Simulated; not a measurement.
# Ag2EuSi2, r2SCAN: a self-consistent calculation at fixed positions

Program: an electronic-structure code (development build), plane waves with its own PAW datasets. The cell matches entry 2310072 of the Crystallography Open Database, at 1.034 times its volume per atom.

## Input

Lengths are in Å, energies in eV and positions fractional. Keys for the starting density, mixing and convergence are left out.

```yaml
crystal:
  lattice:
    - [-2.10846497, 2.10846497, 5.63268579]
    - [2.10846497, -2.10846497, 5.63268579]
    - [2.10846497, 2.10846497, -5.63268579]
  atoms:
    - { symbol: Ag, position: [0.75, 0.25, 0.5] }
    - { symbol: Ag, position: [0.25, 0.75, 0.5] }
    - { symbol: Eu, position: [0.0, 0.0, 0.0] }
    - { symbol: Si, position: [0.378, 0.378, 0.0] }
    - { symbol: Si, position: [0.622, 0.622, 0.0] }
kpoints:
  mp_grid: { grid: [5, 5, 6], shift: [0.5, 0.5, 0.0] }
magnetization:
  spin_polarized: false
scf:
  occupations: { method: gaussian, width: 0.0237 }
  lower_state_search: standard
hamiltonian:
  pseudopotentials: { kind: paw }
  xc: r2scan
basis:
  ecutwfc: 500
```

## Result

- Free energy: -25260.2631 eV per cell, -5052.0526 eV per atom (its zero depends on the PAW datasets)
- Energy extrapolated to zero smearing: -25260.2618 eV per cell
- Valence electrons: 63
- k-points at the start of the run: 76 (the crystal's symmetry wasn't imposed)
- Spin: not polarised

Electrons near each atom are the smooth valence density's integral over a sphere (radii in Å: Ag 1.40, Eu 1.40, Si 1.40). The spheres may overlap, only waves up to 11 Å⁻¹ are summed, and the values aren't ionic charges.

| Atom | Electrons |
|---|---|
| Ag 1 | 18.29 |
| Ag 2 | 18.29 |
| Eu 3 | 14.63 |
| Si 4 | 3.34 |
| Si 5 | 3.34 |

Long-wave Fourier components of the smooth valence density, as the integral over the cell of the density times exp(-iG·r), in electrons:

| h k l | d, Å | Re | Im |
|---|---|---|---|
| 1 1 -1 | 5.633 | -19.3 | 0.00 |
| 0 1 0 | 3.949 | 8.95 | 0.00 |
| 0 1 -1 | 3.949 | 8.95 | 0.00 |
| 1 0 0 | 3.949 | 8.95 | 0.00 |
| 1 0 -1 | 3.949 | 8.94 | 0.00 |
| 0 0 1 | 2.982 | -13.7 | 0.00 |
| 1 -1 0 | 2.982 | -13.7 | 0.00 |
| 2 2 -2 | 2.816 | 31.3 | 0.00 |
| 1 2 -2 | 2.804 | 10.1 | 0.00 |
| 1 2 -1 | 2.804 | 10.1 | 0.00 |
| 2 1 -2 | 2.804 | 10.1 | 0.00 |
| 2 1 -1 | 2.804 | 10.1 | 0.00 |
| 0 2 -1 | 2.635 | 31.2 | 0.00 |
| 1 1 0 | 2.635 | 31.2 | 0.00 |

This state isn't known to be the ground state. Spin polarisation was switched off, and a magnetic state may lie much lower.
